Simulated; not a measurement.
# Ge4Tb2, PBE: a self-consistent calculation at fixed positions

Program: an electronic-structure code (development build), plane waves with its own PAW datasets. The cell is a known structure type with other elements put in, then strained and with its atoms displaced. It was generated, and needn't be a real material.

## Input

Lengths are in Å, energies in eV and positions fractional. Keys for the starting density, mixing and convergence are left out.

```yaml
crystal:
  lattice:
    - [0.09345, 4.2099, -0.022919]
    - [4.293692, 0.09345, -0.090755]
    - [2.346431, 2.190277, -6.984055]
  atoms:
    - { symbol: Ge, position: [0.417069, 0.444358, 0.156789] }
    - { symbol: Ge, position: [0.155246, 0.704052, 0.656816] }
    - { symbol: Ge, position: [0.315622, 0.805309, 0.319531] }
    - { symbol: Ge, position: [0.563185, 0.542341, 0.833994] }
    - { symbol: Tb, position: [0.966823, 0.019264, 0.974371] }
    - { symbol: Tb, position: [0.768342, 0.215554, 0.524836] }
kpoints:
  mp_grid: { grid: [5, 5, 3], shift: [0.0, 0.0, 0.5] }
magnetization:
  spin_polarized: false
scf:
  occupations: { method: fermi_dirac }
  lower_state_search: "off"
hamiltonian:
  pseudopotentials: { kind: paw }
  xc: pbe
basis:
  ecutwfc: 420
```

## Result

- Free energy: -37059.8348 eV per cell, -6176.6391 eV per atom (its zero depends on the PAW datasets)
- Energy extrapolated to zero smearing: -37059.0384 eV per cell
- Valence electrons: 94
- k-points at the start of the run: 38
- Spin: not polarised

Electrons near each atom are the smooth valence density's integral over a sphere (radii in Å: Ge 1.40, Tb 1.40). The spheres may overlap, only waves up to 11 Å⁻¹ are summed, and the values aren't ionic charges.

| Atom | Electrons |
|---|---|
| Ge 1 | 13.30 |
| Ge 2 | 13.29 |
| Ge 3 | 13.24 |
| Ge 4 | 13.34 |
| Tb 5 | 16.94 |
| Tb 6 | 16.93 |

Long-wave Fourier components of the smooth valence density, as its integral over the cell times exp(-iG·r), in electrons:

| h k l | d, Å | Re | Im |
|---|---|---|---|
| 0 0 1 | 6.922 | 1.03 | 4.84 |
| 0 1 1 | 4.146 | -2.99 | -3.04 |
| 0 1 0 | 4.047 | -3.62 | 4.86 |
| 1 0 1 | 4.036 | -12.7 | 8.55 |
| 1 0 0 | 4.014 | -2.79 | -3.81 |
| 0 0 2 | 3.461 | 4.38 | -2.05 |
| 0 1 2 | 3.210 | 14.3 | -14.0 |
| 1 0 2 | 3.124 | 15.1 | 17.8 |
| 1 0 -1 | 3.094 | 10.4 | -11.2 |
| 0 1 -1 | 3.076 | 1.72 | 3.82 |
| 1 1 1 | 3.070 | -0.38 | 3.53 |
| 1 -1 0 | 2.939 | 0.27 | 5.58 |
| 1 1 2 | 2.847 | 31.8 | 4.08 |
| 1 1 0 | 2.768 | 47.5 | 4.21 |

This state isn't known to be the ground state.
